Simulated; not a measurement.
# Se2Zr6Fe, a composed functional: a self-consistent calculation at fixed positions

Program: an electronic-structure code (development build), plane waves with its own PAW datasets. The cell is a known structure type with other elements put in, then strained and with its atoms displaced. It was generated, and needn't be a real material.

## Input

Lengths are in Å, energies in eV and positions fractional. Keys for the starting density, mixing and convergence are left out.

```yaml
crystal:
  lattice:
    - [7.608516, 0.011876, -0.041896]
    - [-3.793973, 6.62873, 0.015141]
    - [-0.019599, -0.003137, 3.575347]
  atoms:
    - { symbol: Se, position: [0.333213, 0.675839, 0.483034] }
    - { symbol: Se, position: [0.674643, 0.332274, 0.494644] }
    - { symbol: Zr, position: [0.604765, 0.009303, 0.996652] }
    - { symbol: Zr, position: [0.403413, 0.403066, 0.005658] }
    - { symbol: Zr, position: [0.003348, 0.597757, 0.987465] }
    - { symbol: Zr, position: [0.24464, 0.99323, 0.488838] }
    - { symbol: Zr, position: [0.757489, 0.760328, 0.494126] }
    - { symbol: Zr, position: [0.004884, 0.243969, 0.49651] }
    - { symbol: Fe, position: [0.000973, 0.999793, 0.017764] }
kpoints:
  mp_grid: { grid: [2, 2, 3], shift: [0, 0, 0] }
magnetization:
  spin_polarized: false
scf:
  occupations: { method: fermi_dirac }
hamiltonian:
  pseudopotentials: { kind: paw }
  xc: { preset: r2scan0, exx: 0.217 }
basis:
  ecutwfc: 500
```

## Result

The hybrid ran on the mesh above. Its free energy and density were then corrected to a 3×3×5 mesh, by adding the change that an r2SCAN run showed between the two meshes.

- Free energy: -40610.4344 eV per cell, -4512.2705 eV per atom (its zero depends on the PAW datasets)
- Valence electrons: 120
- k-points at the start of the run: 8
- Spin: not polarised

Electrons near each atom are the smooth valence density's integral over a sphere (radii in Å: Se 1.40, Zr 1.40, Fe 1.40). The spheres may overlap, only waves up to 11 Å⁻¹ are summed, and the values aren't ionic charges.

| Atom | Electrons |
|---|---|
| Se 1 | 15.24 |
| Se 2 | 15.23 |
| Zr 3 | 9.94 |
| Zr 4 | 9.89 |
| Zr 5 | 9.93 |
| Zr 6 | 10.10 |
| Zr 7 | 10.09 |
| Zr 8 | 10.12 |
| Fe 9 | 16.18 |

Long-wave Fourier components of the smooth valence density, as its integral over the cell times exp(-iG·r), in electrons:

| h k l | d, Å | Re | Im |
|---|---|---|---|
| 0 1 0 | 6.635 | 6.02 | 0.23 |
| 1 0 0 | 6.609 | 5.90 | 0.14 |
| 1 -1 0 | 6.591 | 3.15 | 0.07 |
| 1 1 0 | 3.829 | 21.7 | 0.92 |
| 1 -2 0 | 3.819 | 20.4 | 1.47 |
| 2 -1 0 | 3.804 | 20.9 | -1.36 |
| 0 0 1 | 3.575 | -11.2 | -3.58 |
| 0 2 0 | 3.317 | 3.71 | 0.80 |
| 2 0 0 | 3.304 | 3.45 | -0.23 |
| 2 -2 0 | 3.296 | 7.70 | 1.00 |
| 1 0 -1 | 3.158 | 13.0 | 0.11 |
| 1 -1 -1 | 3.154 | 12.8 | 1.36 |
| 0 1 -1 | 3.150 | 11.1 | 0.37 |
| 0 1 1 | 3.145 | 12.0 | -1.95 |

This state isn't known to be the ground state.
